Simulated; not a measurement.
# K2ScF6Na, a composed functional: a self-consistent calculation at fixed positions

Program: an electronic-structure code (development build), plane waves with its own PAW datasets. The cell is strained, with displaced atoms. It was generated, and needn't be a real material.

## Input

Lengths are in Å, energies in eV and positions fractional. Keys for the starting density, mixing and convergence are left out.

```yaml
crystal:
  lattice:
    - [-0.000747, 4.24817, 4.252437]
    - [4.242813, -0.0029, 4.25459]
    - [4.240608, 4.248119, -0.000695]
  atoms:
    - { symbol: K, position: [0.255341, 0.251994, 0.259028] }
    - { symbol: K, position: [0.761656, 0.74034, 0.761589] }
    - { symbol: Sc, position: [0.997496, 0.006676, 0.996247] }
    - { symbol: F, position: [0.749214, 0.232202, 0.236687] }
    - { symbol: F, position: [0.225544, 0.766342, 0.252331] }
    - { symbol: F, position: [0.234398, 0.777847, 0.761298] }
    - { symbol: F, position: [0.775955, 0.236898, 0.754975] }
    - { symbol: F, position: [0.246017, 0.235886, 0.755952] }
    - { symbol: F, position: [0.756466, 0.759547, 0.234862] }
    - { symbol: Na, position: [0.505961, 0.483492, 0.50833] }
kpoints:
  mp_grid: { grid: [4, 4, 4], shift: [0.5, 0.0, 0.0] }
magnetization:
  spin_polarized: false
scf:
  occupations: { method: fermi_dirac }
  lower_state_search: "off"
hamiltonian:
  pseudopotentials: { kind: paw }
  xc: { exchange: r2scan, correlation: pbe }
basis:
  ecutwfc: 500
```

## Result

- Free energy: -11591.1312 eV per cell, -1159.1131 eV per atom (its zero depends on the PAW datasets)
- Energy extrapolated to zero smearing: -11591.1312 eV per cell
- Valence electrons: 80
- k-points at the start of the run: 32
- Spin: not polarised

Electrons near each atom are the smooth valence density's integral over a sphere (radii in Å: K 1.40, Sc 1.40, F 0.96, Na 1.40). The spheres may overlap, only waves up to 11 Å⁻¹ are summed, and the values aren't ionic charges.

| Atom | Electrons |
|---|---|
| K 1 | 7.80 |
| K 2 | 7.80 |
| Sc 3 | 10.22 |
| F 4 | 6.78 |
| F 5 | 6.76 |
| F 6 | 6.78 |
| F 7 | 6.79 |
| F 8 | 6.77 |
| F 9 | 6.76 |
| Na 10 | 8.52 |

Long-wave Fourier components of the smooth valence density, as its integral over the cell times exp(-iG·r), in electrons:

| h k l | d, Å | Re | Im |
|---|---|---|---|
| 0 1 0 | 4.909 | 4.18 | -1.18 |
| 1 0 0 | 4.905 | 3.96 | 0.41 |
| 0 0 1 | 4.905 | 2.67 | 0.59 |
| 1 1 1 | 4.904 | 4.48 | -0.10 |
| 1 1 0 | 4.254 | 15.1 | 0.65 |
| 1 0 1 | 4.250 | 15.3 | 2.52 |
| 0 1 1 | 4.242 | 15.4 | 1.21 |
| 0 1 -1 | 3.007 | 11.9 | 1.12 |
| 2 1 1 | 3.005 | 12.0 | -0.55 |
| 1 2 1 | 3.004 | 12.4 | -1.24 |
| 1 -1 0 | 3.003 | 12.4 | -2.59 |
| 1 0 -1 | 3.003 | 11.9 | 0.27 |
| 1 1 2 | 3.001 | 12.1 | -0.68 |
| 1 2 0 | 2.565 | 0.60 | -1.52 |

This state isn't known to be the ground state.
